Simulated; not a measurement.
# CeSi2Cr2C, PBE: a self-consistent calculation at fixed positions

Program: an electronic-structure code (development build), plane waves with its own PAW datasets. The cell is strained, with displaced atoms. It was generated, and needn't be a real material.

## Input

Lengths are in Å, energies in eV and positions fractional. Keys for the starting density, mixing and convergence are left out.

```yaml
crystal:
  lattice:
    - [4.058181, 0.022859, 0.100181]
    - [0.022859, 4.039349, 0.000354]
    - [0.131952, 0.000466, 5.310747]
  atoms:
    - { symbol: Ce, position: [0.961193, 0.988867, 0.987952] }
    - { symbol: Si, position: [0.477093, 0.498363, 0.189522] }
    - { symbol: Si, position: [0.534037, 0.527307, 0.769462] }
    - { symbol: Cr, position: [0.908282, 0.492712, 0.541217] }
    - { symbol: Cr, position: [0.486071, 0.976693, 0.465918] }
    - { symbol: C, position: [0.99088, 0.050799, 0.451816] }
kpoints:
  mp_grid: { grid: [5, 5, 4], shift: [0.5, 0.0, 0.5] }
magnetization:
  spin_polarized: false
scf:
  occupations: { method: fermi_dirac }
  lower_state_search: "off"
hamiltonian:
  pseudopotentials: { kind: paw }
  xc: pbe
basis:
  ecutwfc: 420
```

## Result

- Free energy: -14853.4599 eV per cell, -2475.5766 eV per atom (its zero depends on the PAW datasets)
- Energy extrapolated to zero smearing: -14853.3368 eV per cell
- Valence electrons: 52
- k-points at the start of the run: 50
- Spin: not polarised

Electrons near each atom are the smooth valence density's integral over a sphere (radii in Å: Ce 1.40, Si 1.40, Cr 1.40, C 1.06). The spheres may overlap, only waves up to 11 Å⁻¹ are summed, and the values aren't ionic charges.

| Atom | Electrons |
|---|---|
| Ce 1 | 9.46 |
| Si 2 | 3.64 |
| Si 3 | 4.44 |
| Cr 4 | 14.24 |
| Cr 5 | 13.85 |
| C 6 | 3.86 |

Long-wave Fourier components of the smooth valence density, as its integral over the cell times exp(-iG·r), in electrons:

| h k l | d, Å | Re | Im |
|---|---|---|---|
| 0 0 1 | 5.306 | -16.9 | 0.37 |
| 1 0 0 | 4.054 | 3.94 | 7.17 |
| 0 1 0 | 4.039 | 5.53 | 1.01 |
| 1 0 1 | 3.301 | 1.45 | 0.48 |
| 0 1 -1 | 3.214 | 2.23 | 5.28 |
| 0 1 1 | 3.213 | 2.09 | -4.90 |
| 1 0 -1 | 3.147 | 5.49 | -7.03 |
| 1 1 0 | 2.878 | -8.26 | -7.16 |
| 1 -1 0 | 2.845 | -8.87 | -2.50 |
| 0 0 2 | 2.653 | 19.1 | 0.59 |
| 1 1 1 | 2.567 | 17.2 | 7.89 |
| 1 -1 1 | 2.545 | 18.3 | 3.19 |
| 1 1 -1 | 2.493 | 14.6 | 8.27 |
| 1 -1 -1 | 2.472 | 14.7 | 3.69 |

This state isn't known to be the ground state.
